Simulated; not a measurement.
# Ga2As4Zn2, r2SCAN: a self-consistent calculation at fixed positions

Program: an electronic-structure code (development build), plane waves with its own PAW datasets. The cell is a known structure type with other elements put in, at an estimated volume. It was generated, and needn't be a real material.

## Input

Lengths are in Å, energies in eV and positions fractional. Keys for the starting density, mixing and convergence are left out.

```yaml
crystal:
  lattice:
    - [0.0, 5.630034, 0.0]
    - [5.630034, 0.0, 0.0]
    - [2.815017, 2.815017, -5.630034]
  atoms:
    - { symbol: Ga, position: [0.5, 0.5, 0.0] }
    - { symbol: Ga, position: [0.25, 0.75, 0.5] }
    - { symbol: As, position: [0.375, 0.362, 0.75] }
    - { symbol: As, position: [0.638, 0.125, 0.25] }
    - { symbol: As, position: [0.875, 0.888, 0.75] }
    - { symbol: As, position: [0.112, 0.625, 0.25] }
    - { symbol: Zn, position: [0.0, 0.0, 0.0] }
    - { symbol: Zn, position: [0.75, 0.25, 0.5] }
kpoints:
  mp_grid: { grid: [4, 4, 3], shift: [0.5, 0.5, 0.5] }
magnetization:
  spin_polarized: false
scf:
  occupations: { method: fermi_dirac }
  lower_state_search: "off"
hamiltonian:
  pseudopotentials: { kind: paw }
  xc: r2scan
basis:
  ecutwfc: 500
```

## Result

- Free energy: -33692.0097 eV per cell, -4211.5012 eV per atom (its zero depends on the PAW datasets)
- Energy extrapolated to zero smearing: -33691.9627 eV per cell
- Valence electrons: 110
- k-points at the start of the run: 16
- Spin: not polarised

Electrons near each atom are the smooth valence density's integral over a sphere (radii in Å: Ga 1.40, As 1.40, Zn 1.40). The spheres may overlap, only waves up to 11 Å⁻¹ are summed, and the values aren't ionic charges.

| Atom | Electrons |
|---|---|
| Ga 1 | 12.04 |
| Ga 2 | 12.04 |
| As 3 | 14.18 |
| As 4 | 14.18 |
| As 5 | 14.18 |
| As 6 | 14.18 |
| Zn 7 | 11.48 |
| Zn 8 | 11.48 |

Long-wave Fourier components of the smooth valence density, as its integral over the cell times exp(-iG·r), in electrons:

| h k l | d, Å | Re | Im |
|---|---|---|---|
| 0 1 0 | 5.036 | 0.70 | -0.70 |
| 0 1 1 | 5.036 | 0.70 | 0.70 |
| 1 0 0 | 5.036 | 0.70 | 0.70 |
| 1 0 1 | 5.036 | 0.70 | -0.70 |
| 1 1 0 | 3.251 | 36.4 | 42.2 |
| 1 1 2 | 3.251 | 36.4 | -42.2 |
| 1 -1 1 | 3.251 | 36.4 | 42.2 |
| 1 -1 -1 | 3.251 | 36.4 | -42.2 |
| 0 1 2 | 3.123 | -1.82 | 1.82 |
| 0 1 -1 | 3.123 | -1.82 | -1.82 |
| 1 0 2 | 3.123 | -1.82 | -1.82 |
| 1 0 -1 | 3.123 | -1.82 | 1.82 |
| 0 0 2 | 2.815 | -4.75 | 0.00 |
| 0 2 1 | 2.815 | -4.52 | 0.00 |

This state isn't known to be the ground state.
